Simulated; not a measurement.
# AuNaCa4O8, r2SCAN: a self-consistent calculation at fixed positions

Program: an electronic-structure code (development build), plane waves with its own PAW datasets. The cell is a known structure type with other elements put in, at an estimated volume. It was generated, and needn't be a real material.

## Input

Lengths are in Å, energies in eV and positions fractional. Keys for the starting density, mixing and convergence are left out.

```yaml
crystal:
  lattice:
    - [0.0, 5.620192, 0.0]
    - [5.620192, 0.0, 0.0]
    - [2.810096, 2.810096, -7.282764]
  atoms:
    - { symbol: Au, position: [0.0, 0.0, 0.0] }
    - { symbol: Na, position: [0.5, 0.5, 0.0] }
    - { symbol: Ca, position: [0.6178, 0.1178, 0.7644] }
    - { symbol: Ca, position: [0.1178, 0.6178, 0.7644] }
    - { symbol: Ca, position: [0.3822, 0.8822, 0.2356] }
    - { symbol: Ca, position: [0.8822, 0.3822, 0.2356] }
    - { symbol: O, position: [0.35, 0.35, 0.3] }
    - { symbol: O, position: [0.65, 0.65, 0.7] }
    - { symbol: O, position: [0.257, 0.257, 0.486] }
    - { symbol: O, position: [0.743, 0.743, 0.514] }
    - { symbol: O, position: [0.235, 0.235, 0.0] }
    - { symbol: O, position: [0.235, 0.765, 0.0] }
    - { symbol: O, position: [0.765, 0.765, 0.0] }
    - { symbol: O, position: [0.765, 0.235, 0.0] }
kpoints:
  mp_grid: { grid: [4, 4, 3], shift: [0.5, 0.5, 0.0] }
magnetization:
  spin_polarized: false
scf:
  occupations: { method: fermi_dirac }
  lower_state_search: "off"
hamiltonian:
  pseudopotentials: { kind: paw }
  xc: r2scan
basis:
  ecutwfc: 500
```

## Result

- Free energy: -26487.4586 eV per cell, -1891.9613 eV per atom (its zero depends on the PAW datasets)
- Energy extrapolated to zero smearing: -26487.4574 eV per cell
- Valence electrons: 116
- k-points at the start of the run: 16
- Spin: not polarised

Electrons near each atom are the smooth valence density's integral over a sphere (radii in Å: Au 1.40, Na 1.40, Ca 1.40, O 0.95). The spheres may overlap, only waves up to 11 Å⁻¹ are summed, and the values aren't ionic charges.

| Atom | Electrons |
|---|---|
| Au 1 | 19.14 |
| Na 2 | 9.02 |
| Ca 3 | 8.27 |
| Ca 4 | 8.27 |
| Ca 5 | 8.27 |
| Ca 6 | 8.27 |
| O 7 | 5.84 |
| O 8 | 5.84 |
| O 9 | 5.76 |
| O 10 | 5.76 |
| O 11 | 5.77 |
| O 12 | 5.77 |
| O 13 | 5.77 |
| O 14 | 5.77 |

Long-wave Fourier components of the smooth valence density, as its integral over the cell times exp(-iG·r), in electrons:

| h k l | d, Å | Re | Im |
|---|---|---|---|
| 0 0 1 | 7.283 | 37.2 | 0.00 |
| 0 1 0 | 5.243 | 2.92 | 0.00 |
| 0 1 1 | 5.243 | 2.92 | 0.00 |
| 1 0 0 | 5.243 | 2.92 | 0.00 |
| 1 0 1 | 5.243 | 2.92 | 0.00 |
| 1 1 1 | 3.974 | 15.2 | 0.00 |
| 1 -1 0 | 3.974 | 15.2 | 0.00 |
| 0 1 2 | 3.674 | 18.7 | 0.00 |
| 0 1 -1 | 3.674 | 18.7 | 0.00 |
| 1 0 2 | 3.674 | 18.7 | 0.00 |
| 1 0 -1 | 3.674 | 18.7 | 0.00 |
| 0 0 2 | 3.641 | 17.2 | 0.00 |
| 1 1 0 | 3.489 | 5.16 | 0.00 |
| 1 1 2 | 3.489 | 5.16 | 0.00 |

This state isn't known to be the ground state.
